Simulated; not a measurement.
# HoIn3, PBE: a self-consistent calculation at fixed positions

Program: an electronic-structure code (development build), plane waves with its own PAW datasets. The cell is a known structure type with other elements put in, then strained and with its atoms displaced. It was generated, and needn't be a real material.

## Input

Lengths are in Å, energies in eV and positions fractional. Keys for the starting density, mixing and convergence are left out.

```yaml
crystal:
  lattice:
    - [4.632789, -0.103293, 0.070836]
    - [-0.103293, 4.646948, -0.06098]
    - [0.070836, -0.06098, 4.615028]
  atoms:
    - { symbol: Ho, position: [0.982841, 0.003868, 0.994229] }
    - { symbol: In, position: [0.992852, 0.500992, 0.502651] }
    - { symbol: In, position: [0.508923, 0.003543, 0.485413] }
    - { symbol: In, position: [0.49974, 0.501748, 0.003996] }
kpoints:
  mp_grid: { grid: [4, 4, 4], shift: [0.5, 0.0, 0.0] }
magnetization:
  spin_polarized: false
scf:
  occupations: { method: methfessel_paxton, width: 0.1812 }
  lower_state_search: "off"
hamiltonian:
  pseudopotentials: { kind: paw }
  xc: pbe
basis:
  ecutwfc: 420
```

## Result

- Free energy: -28111.7325 eV per cell, -7027.9331 eV per atom (its zero depends on the PAW datasets)
- Energy extrapolated to zero smearing: -28111.6978 eV per cell
- Valence electrons: 60
- k-points at the start of the run: 32
- Spin: not polarised

Electrons near each atom are the smooth valence density's integral over a sphere (radii in Å: Ho 1.40, In 1.40). The spheres may overlap, only waves up to 11 Å⁻¹ are summed, and the values aren't ionic charges.

| Atom | Electrons |
|---|---|
| Ho 1 | 18.98 |
| In 2 | 11.47 |
| In 3 | 11.47 |
| In 4 | 11.47 |

Long-wave Fourier components of the smooth valence density, as its integral over the cell times exp(-iG·r), in electrons:

| h k l | d, Å | Re | Im |
|---|---|---|---|
| 0 1 0 | 4.642 | 6.94 | -0.46 |
| 1 0 0 | 4.628 | 6.85 | 2.84 |
| 0 0 1 | 4.612 | 6.97 | -0.39 |
| 1 -1 0 | 3.352 | 6.13 | 1.89 |
| 1 0 1 | 3.317 | 6.07 | 2.34 |
| 0 1 -1 | 3.314 | 6.25 | 0.03 |
| 0 1 1 | 3.231 | 6.16 | -0.29 |
| 1 0 -1 | 3.219 | 6.01 | -0.87 |
| 1 1 0 | 3.208 | 6.08 | 1.43 |
| 1 -1 1 | 2.764 | 33.5 | 2.70 |
| 1 -1 -1 | 2.662 | 32.4 | 1.05 |
| 1 1 1 | 2.637 | 32.2 | 1.47 |
| 1 1 -1 | 2.630 | 32.0 | -0.07 |
| 0 2 0 | 2.321 | 28.3 | -0.99 |

This state isn't known to be the ground state.
